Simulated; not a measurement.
# CrF3Rb, PBE: a self-consistent calculation at fixed positions

Program: an electronic-structure code (development build), plane waves with its own PAW datasets. The cell is a known structure type with other elements put in, at an estimated volume. It was generated, and needn't be a real material.

## Input

Lengths are in Å, energies in eV and positions fractional. Keys for the starting density, mixing and convergence are left out.

```yaml
crystal:
  lattice:
    - [4.34275341, 0.0, 0.0]
    - [0.0, 4.34275341, 0.0]
    - [0.0, 0.0, 4.34275341]
  atoms:
    - { symbol: Cr, position: [0.0, 0.0, 0.0], spin: 4.0 }
    - { symbol: F, position: [0.5, 0.0, 0.0] }
    - { symbol: F, position: [0.0, 0.5, 0.0] }
    - { symbol: F, position: [0.0, 0.0, 0.5] }
    - { symbol: Rb, position: [0.5, 0.5, 0.5] }
kpoints:
  mp_grid: { grid: [4, 4, 4], shift: [0.5, 0.5, 0.5] }
magnetization:
  spin_polarized: true
scf:
  occupations: { method: fermi_dirac, width: 0.0184 }
hamiltonian:
  pseudopotentials: { kind: paw }
  xc: pbe
basis:
  ecutwfc: 420
```

## Result

- Free energy: -9074.1662 eV per cell, -1814.8332 eV per atom (its zero depends on the PAW datasets)
- Energy extrapolated to zero smearing: -9074.1662 eV per cell
- Valence electrons: 44
- k-points at the start of the run: 4
- Spin: collinear
- Total spin moment of the cell: about 4.0 μB

Electrons near each atom are the smooth valence density's integral over a sphere (radii in Å: Cr 1.40, F 0.96, Rb 1.40). The spheres may overlap, only waves up to 11 Å⁻¹ are summed, and the values aren't ionic charges. The spin moments are the program's own, from other spheres that don't overlap.

| Atom | Electrons | Spin moment, μB |
|---|---|---|
| Cr 1 | 12.98 | 3.31 |
| F 2 | 6.69 | 0.02 |
| F 3 | 6.69 | 0.02 |
| F 4 | 6.69 | 0.02 |
| Rb 5 | 7.46 | 0.00 |

Long-wave Fourier components of the smooth valence density, as the integral over the cell of the density times exp(-iG·r), in electrons:

| h k l | d, Å | Re | Im |
|---|---|---|---|
| 0 0 1 | 4.343 | 11.5 | 0.00 |
| 0 1 0 | 4.343 | 11.5 | 0.00 |
| 1 0 0 | 4.343 | 11.5 | 0.00 |
| 0 1 1 | 3.071 | 8.19 | 0.00 |
| 0 1 -1 | 3.071 | 8.19 | 0.00 |
| 1 0 1 | 3.071 | 8.19 | 0.00 |
| 1 0 -1 | 3.071 | 8.19 | 0.00 |
| 1 1 0 | 3.071 | 8.19 | 0.00 |
| 1 -1 0 | 3.071 | 8.19 | 0.00 |
| 1 1 1 | 2.507 | -9.61 | 0.00 |
| 1 1 -1 | 2.507 | -9.61 | 0.00 |
| 1 -1 1 | 2.507 | -9.61 | 0.00 |
| 1 -1 -1 | 2.507 | -9.61 | 0.00 |
| 0 0 2 | 2.171 | 22.7 | 0.00 |

This state isn't known to be the ground state.
